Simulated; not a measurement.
# Se4SnCdCu2, a composed functional: a self-consistent calculation at fixed positions

Program: an electronic-structure code (development build), plane waves with its own PAW datasets. The cell matches entry 1531985 of the Crystallography Open Database, at 1.016 times its volume per atom.

## Input

Lengths are in Å, energies in eV and positions fractional. Keys for the starting density, mixing and convergence are left out.

```yaml
crystal:
  lattice:
    - [-2.9318459, 2.9318459, 5.73126446]
    - [2.9318459, -2.9318459, 5.73126446]
    - [2.9318459, 2.9318459, -5.73126446]
  atoms:
    - { symbol: Se, position: [0.39975, 0.39975, 0.5242] }
    - { symbol: Se, position: [0.60025, 0.12445, 0.0] }
    - { symbol: Se, position: [0.87555, 0.87555, 0.4758] }
    - { symbol: Se, position: [0.12445, 0.60025, 0.0] }
    - { symbol: Sn, position: [0.5, 0.5, 0.0] }
    - { symbol: Cd, position: [0.0, 0.0, 0.0] }
    - { symbol: Cu, position: [0.75, 0.25, 0.5] }
    - { symbol: Cu, position: [0.25, 0.75, 0.5] }
kpoints:
  mp_grid: { grid: [4, 4, 4], shift: [0.0, 0.0, 0.0] }
magnetization:
  spin_polarized: false
scf:
  occupations: { method: methfessel_paxton, width: 0.045 }
  lower_state_search: "off"
hamiltonian:
  pseudopotentials: { kind: paw }
  xc: { exchange: pbe, correlation: none }
total_charge: 2
basis:
  ecutwfc: 420
```

## Result

- Free energy: -49026.3756 eV per cell, -6128.2970 eV per atom (its zero depends on the PAW datasets)
- Energy extrapolated to zero smearing: -49026.3747 eV per cell
- Valence electrons: 134
- k-points at the start of the run: 13
- Spin: not polarised

Electrons near each atom are the smooth valence density's integral over a sphere (radii in Å: Se 1.40, Sn 1.40, Cd 1.40, Cu 1.40). The spheres may overlap, only waves up to 11 Å⁻¹ are summed, and the values aren't ionic charges.

| Atom | Electrons |
|---|---|
| Se 1 | 14.96 |
| Se 2 | 14.96 |
| Se 3 | 14.96 |
| Se 4 | 14.96 |
| Sn 5 | 12.25 |
| Cd 6 | 18.59 |
| Cu 7 | 18.37 |
| Cu 8 | 18.37 |

Long-wave Fourier components of the smooth valence density, as its integral over the cell times exp(-iG·r), in electrons:

| h k l | d, Å | Re | Im |
|---|---|---|---|
| 1 1 -1 | 5.731 | -14.6 | 0.00 |
| 0 1 0 | 5.220 | 3.25 | 0.00 |
| 0 1 -1 | 5.220 | 3.25 | 0.00 |
| 1 0 0 | 5.220 | 3.25 | 0.00 |
| 1 0 -1 | 5.220 | 3.25 | 0.00 |
| 0 0 1 | 4.146 | -6.31 | 0.00 |
| 1 -1 0 | 4.146 | -6.31 | 0.00 |
| 0 2 -1 | 3.359 | 53.5 | -45.6 |
| 1 1 0 | 3.359 | 53.5 | 45.6 |
| 1 1 -2 | 3.359 | 53.5 | 45.6 |
| 2 0 -1 | 3.359 | 53.5 | -45.6 |
| 1 2 -2 | 3.201 | 8.44 | 0.00 |
| 1 2 -1 | 3.201 | 8.44 | 0.00 |
| 2 1 -2 | 3.201 | 8.44 | 0.00 |

This state isn't known to be the ground state.
